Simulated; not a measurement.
# Zn6Bi6, r2SCAN: a self-consistent calculation at fixed positions

Program: an electronic-structure code (development build), plane waves with its own PAW datasets. The cell is a slab in vacuum. It was generated, and needn't be a real material.

## Input

Lengths are in Å, energies in eV and positions fractional. Keys for the starting density, mixing and convergence are left out.

```yaml
crystal:
  lattice:
    - [6.005196, 0.0, 0.0]
    - [0.027515, 8.377687, 0.0]
    - [0.0, 0.0, 19.85441828]
  atoms:
    - { symbol: Zn, position: [0.855629, 0.427702, 0.44057634] }
    - { symbol: Zn, position: [0.57355, 0.279788, 0.56061539] }
    - { symbol: Zn, position: [0.077231, 0.251081, 0.44963812] }
    - { symbol: Zn, position: [0.78889, 0.098385, 0.57188371] }
    - { symbol: Zn, position: [0.634504, 0.600329, 0.4281163] }
    - { symbol: Zn, position: [0.357261, 0.454471, 0.55300054] }
    - { symbol: Bi, position: [0.857217, 0.927463, 0.43974145] }
    - { symbol: Bi, position: [0.571839, 0.776701, 0.56137875] }
    - { symbol: Bi, position: [0.135518, 0.600227, 0.43040414] }
    - { symbol: Bi, position: [0.842583, 0.454513, 0.55314358] }
    - { symbol: Bi, position: [0.582965, 0.240765, 0.44835982] }
    - { symbol: Bi, position: [0.292434, 0.099993, 0.56781618] }
kpoints:
  mp_grid: { grid: [3, 2, 1], shift: [0.0, 0.5, 0.0] }
magnetization:
  spin_polarized: false
scf:
  occupations: { method: fermi_dirac }
  lower_state_search: "off"
hamiltonian:
  pseudopotentials: { kind: paw }
  xc: r2scan
efield:
  axis: 3
  dipole_correction: true
basis:
  ecutwfc: 500
```

## Result

- Free energy: -94403.2978 eV per cell, -7866.9415 eV per atom (its zero depends on the PAW datasets)
- Energy extrapolated to zero smearing: -94403.2162 eV per cell
- Valence electrons: 162
- k-points at the start of the run: 3
- Spin: not polarised

Electrons near each atom are the smooth valence density's integral over a sphere (radii in Å: Zn 1.40, Bi 1.40). The spheres may overlap, only waves up to 11 Å⁻¹ are summed, and the values aren't ionic charges.

| Atom | Electrons |
|---|---|
| Zn 1 | 13.27 |
| Zn 2 | 13.34 |
| Zn 3 | 11.58 |
| Zn 4 | 11.51 |
| Zn 5 | 11.53 |
| Zn 6 | 11.62 |
| Bi 7 | 12.81 |
| Bi 8 | 12.81 |
| Bi 9 | 13.04 |
| Bi 10 | 13.32 |
| Bi 11 | 13.25 |
| Bi 12 | 13.02 |

Long-wave Fourier components of the smooth valence density, as its integral over the cell times exp(-iG·r), in electrons:

| h k l | d, Å | Re | Im |
|---|---|---|---|
| 0 0 1 | 19.854 | -148 | 0.35 |
| 0 0 2 | 9.927 | 110 | -0.58 |
| 0 1 0 | 8.378 | -20.9 | -28.5 |
| 0 1 1 | 7.719 | 26.0 | 35.3 |
| 0 1 -1 | 7.719 | 13.2 | 18.5 |
| 0 0 3 | 6.618 | -58.1 | 0.61 |
| 0 1 2 | 6.402 | -26.6 | -36.4 |
| 0 1 -2 | 6.402 | -5.24 | -8.38 |
| 1 0 0 | 6.005 | -7.19 | 28.7 |
| 1 0 1 | 5.748 | 9.10 | -39.3 |
| 1 0 -1 | 5.748 | 4.02 | -13.3 |
| 0 1 3 | 5.193 | 22.1 | 31.0 |
| 0 1 -3 | 5.193 | -1.12 | 0.34 |
| 1 0 2 | 5.138 | -9.44 | 43.0 |

This state isn't known to be the ground state.
